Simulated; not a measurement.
# Ir2Se4, r2SCAN: a self-consistent calculation at fixed positions

Program: an electronic-structure code (development build), plane waves with its own PAW datasets. The cell is a known structure type with other elements put in, then strained and with its atoms displaced. It was generated, and needn't be a real material.

## Input

Lengths are in Å, energies in eV and positions fractional. Keys for the starting density, mixing and convergence are left out.

```yaml
crystal:
  lattice:
    - [3.178912, -0.036042, 0.029218]
    - [-1.62067, 2.914214, -0.050849]
    - [0.113645, -0.162768, 13.49104]
  atoms:
    - { symbol: Ir, position: [0.393213, 0.643462, 0.267302] }
    - { symbol: Ir, position: [0.605811, 0.455717, 0.754881] }
    - { symbol: Se, position: [0.197507, 0.615427, 0.636773] }
    - { symbol: Se, position: [0.701824, 0.298458, 0.132811] }
    - { symbol: Se, position: [0.312543, 0.643711, 0.871446] }
    - { symbol: Se, position: [0.743577, 0.352454, 0.364647] }
kpoints:
  mp_grid: { grid: [6, 6, 2], shift: [0.5, 0.5, 0.5] }
magnetization:
  spin_polarized: false
scf:
  occupations: { method: fermi_dirac }
  lower_state_search: "off"
hamiltonian:
  pseudopotentials: { kind: paw }
  xc: r2scan
basis:
  ecutwfc: 500
```

## Result

- Free energy: -45806.5601 eV per cell, -7634.4267 eV per atom (its zero depends on the PAW datasets)
- Energy extrapolated to zero smearing: -45806.4882 eV per cell
- Valence electrons: 98
- k-points at the start of the run: 36
- Spin: not polarised

Electrons near each atom are the smooth valence density's integral over a sphere (radii in Å: Ir 1.40, Se 1.40). The spheres may overlap, only waves up to 11 Å⁻¹ are summed, and the values aren't ionic charges.

| Atom | Electrons |
|---|---|
| Ir 1 | 16.50 |
| Ir 2 | 16.67 |
| Se 3 | 15.37 |
| Se 4 | 15.00 |
| Se 5 | 15.64 |
| Se 6 | 15.70 |

Long-wave Fourier components of the smooth valence density, as its integral over the cell times exp(-iG·r), in electrons:

| h k l | d, Å | Re | Im |
|---|---|---|---|
| 0 0 1 | 13.486 | -0.49 | -0.09 |
| 0 0 2 | 6.743 | -36.0 | 4.23 |
| 0 0 3 | 4.495 | 4.62 | -0.14 |
| 0 0 4 | 3.372 | -24.2 | -4.53 |
| 0 1 0 | 2.895 | -39.2 | 1.71 |
| 0 1 -1 | 2.845 | 18.1 | 5.88 |
| 0 1 1 | 2.817 | -11.9 | -7.61 |
| 1 -1 0 | 2.812 | -25.2 | 3.54 |
| 1 -1 1 | 2.768 | -0.86 | 9.30 |
| 1 0 0 | 2.761 | -18.5 | 0.76 |
| 1 -1 -1 | 2.738 | 5.28 | -5.25 |
| 1 0 1 | 2.706 | 11.7 | 2.50 |
| 1 0 -1 | 2.703 | -23.7 | -1.78 |
| 0 0 5 | 2.697 | -6.28 | 1.83 |

This state isn't known to be the ground state.
